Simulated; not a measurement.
# Cr2In4, r2SCAN: a self-consistent calculation at fixed positions

Program: an electronic-structure code (development build), plane waves with its own PAW datasets. The cell is a known structure type with other elements put in, at an estimated volume. It was generated, and needn't be a real material.

## Input

Lengths are in Å, energies in eV and positions fractional. Keys for the starting density, mixing and convergence are left out.

```yaml
crystal:
  lattice:
    - [5.875882, 0.0, 0.0]
    - [0.0, 6.700894, 0.0]
    - [0.0, 0.0, 3.189208]
  atoms:
    - { symbol: Cr, position: [0.0, 0.0, 0.0] }
    - { symbol: Cr, position: [0.5, 0.5, 0.5] }
    - { symbol: In, position: [0.1764, 0.3638, 0.0] }
    - { symbol: In, position: [0.8236, 0.6362, 0.0] }
    - { symbol: In, position: [0.6764, 0.1362, 0.5] }
    - { symbol: In, position: [0.3236, 0.8638, 0.5] }
kpoints:
  mp_grid: { grid: [3, 3, 6], shift: [0.0, 0.5, 0.0] }
magnetization:
  spin_polarized: false
scf:
  occupations: { method: fermi_dirac }
  lower_state_search: "off"
hamiltonian:
  pseudopotentials: { kind: paw }
  xc: r2scan
basis:
  ecutwfc: 500
```

## Result

- Free energy: -29206.1672 eV per cell, -4867.6945 eV per atom (its zero depends on the PAW datasets)
- Energy extrapolated to zero smearing: -29205.9990 eV per cell
- Valence electrons: 80
- k-points at the start of the run: 16
- Spin: not polarised

Electrons near each atom are the smooth valence density's integral over a sphere (radii in Å: Cr 1.40, In 1.40). The spheres may overlap, only waves up to 11 Å⁻¹ are summed, and the values aren't ionic charges.

| Atom | Electrons |
|---|---|
| Cr 1 | 13.35 |
| Cr 2 | 13.35 |
| In 3 | 11.62 |
| In 4 | 11.62 |
| In 5 | 11.62 |
| In 6 | 11.62 |

Long-wave Fourier components of the smooth valence density, as its integral over the cell times exp(-iG·r), in electrons:

| h k l | d, Å | Re | Im |
|---|---|---|---|
| 1 1 0 | 4.418 | 11.5 | 0.00 |
| 1 -1 0 | 4.418 | 11.5 | 0.00 |
| 0 2 0 | 3.350 | 15.4 | 0.00 |
| 2 0 0 | 2.938 | 0.57 | 0.00 |
| 1 2 0 | 2.910 | 26.1 | 0.00 |
| 1 -2 0 | 2.910 | -26.1 | 0.00 |
| 0 1 1 | 2.880 | -0.88 | 0.00 |
| 0 1 -1 | 2.880 | -0.88 | 0.00 |
| 1 0 1 | 2.803 | 30.5 | 0.00 |
| 1 0 -1 | 2.803 | 30.5 | 0.00 |
| 2 1 0 | 2.691 | -16.4 | 0.00 |
| 2 -1 0 | 2.691 | 16.4 | 0.00 |
| 1 1 1 | 2.586 | -17.6 | 0.00 |
| 1 1 -1 | 2.586 | -17.6 | 0.00 |

This state isn't known to be the ground state.
